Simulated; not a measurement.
# Be4Co4H, a composed functional: a self-consistent calculation at fixed positions

Program: an electronic-structure code (development build), plane waves with its own PAW datasets. The cell is a crystal's, with a point defect. It was generated, and needn't be a real material.

## Input

Lengths are in Å, energies in eV and positions fractional. Keys for the starting density, mixing and convergence are left out.

```yaml
crystal:
  lattice:
    - [2.744046, 0.049057, -2.756056]
    - [0.024007, 5.470812, -0.074107]
    - [2.767602, -0.02505, 2.779612]
  atoms:
    - { symbol: Be, position: [0.001556, 0.9978, 0.004126] }
    - { symbol: Be, position: [0.008453, 0.498506, 0.001248] }
    - { symbol: Be, position: [0.497572, 0.004691, 0.497977] }
    - { symbol: Be, position: [0.500056, 0.500288, 0.503933] }
    - { symbol: Co, position: [0.99828, 0.249522, 0.501261] }
    - { symbol: Co, position: [0.000683, 0.751868, 0.505495] }
    - { symbol: Co, position: [0.502642, 0.250584, 0.000727] }
    - { symbol: Co, position: [0.498672, 0.74348, 0.999102] }
    - { symbol: H, position: [0.252971, 0.558399, 0.761724] }
kpoints:
  mp_grid: { grid: [5, 4, 5], shift: [0.0, 0.0, 0.0] }
magnetization:
  spin_polarized: false
scf:
  occupations: { method: tetrahedron }
  lower_state_search: "off"
hamiltonian:
  pseudopotentials: { kind: paw }
  xc: { exchange: r2scan, correlation: pbe }
total_charge: 2
basis:
  ecutwfc: 500
```

## Result

- Free energy: -20935.3859 eV per cell, -2326.1540 eV per atom (its zero depends on the PAW datasets)
- Valence electrons: 75
- k-points at the start of the run: 51
- Spin: not polarised

Electrons near each atom are the smooth valence density's integral over a sphere (radii in Å: Be 1.31, Co 1.39, H 0.66). The spheres may overlap, only waves up to 11 Å⁻¹ are summed, and the values aren't ionic charges.

| Atom | Electrons |
|---|---|
| Be 1 | 1.88 |
| Be 2 | 2.19 |
| Be 3 | 1.88 |
| Be 4 | 2.16 |
| Co 5 | 16.46 |
| Co 6 | 16.55 |
| Co 7 | 16.46 |
| Co 8 | 16.59 |
| H 9 | 0.80 |

Long-wave Fourier components of the smooth valence density, as its integral over the cell times exp(-iG·r), in electrons:

| h k l | d, Å | Re | Im |
|---|---|---|---|
| 0 1 0 | 5.469 | -1.26 | 0.27 |
| 0 0 1 | 3.922 | 0.07 | 1.32 |
| 1 0 0 | 3.888 | -0.01 | -0.60 |
| 1 1 0 | 3.208 | 1.56 | 0.65 |
| 0 1 -1 | 3.207 | -0.10 | 0.67 |
| 0 1 1 | 3.168 | -1.55 | -0.59 |
| 1 -1 0 | 3.132 | 0.02 | 0.58 |
| 1 0 -1 | 2.767 | -46.9 | -0.52 |
| 1 0 1 | 2.756 | -45.6 | 0.41 |
| 0 2 0 | 2.735 | -45.6 | -1.13 |
| 1 1 -1 | 2.496 | 1.13 | -0.17 |
| 1 1 1 | 2.470 | -0.24 | 0.29 |
| 1 -1 1 | 2.452 | -0.14 | -0.12 |
| 1 -1 -1 | 2.443 | 0.51 | 0.25 |

This state isn't known to be the ground state.
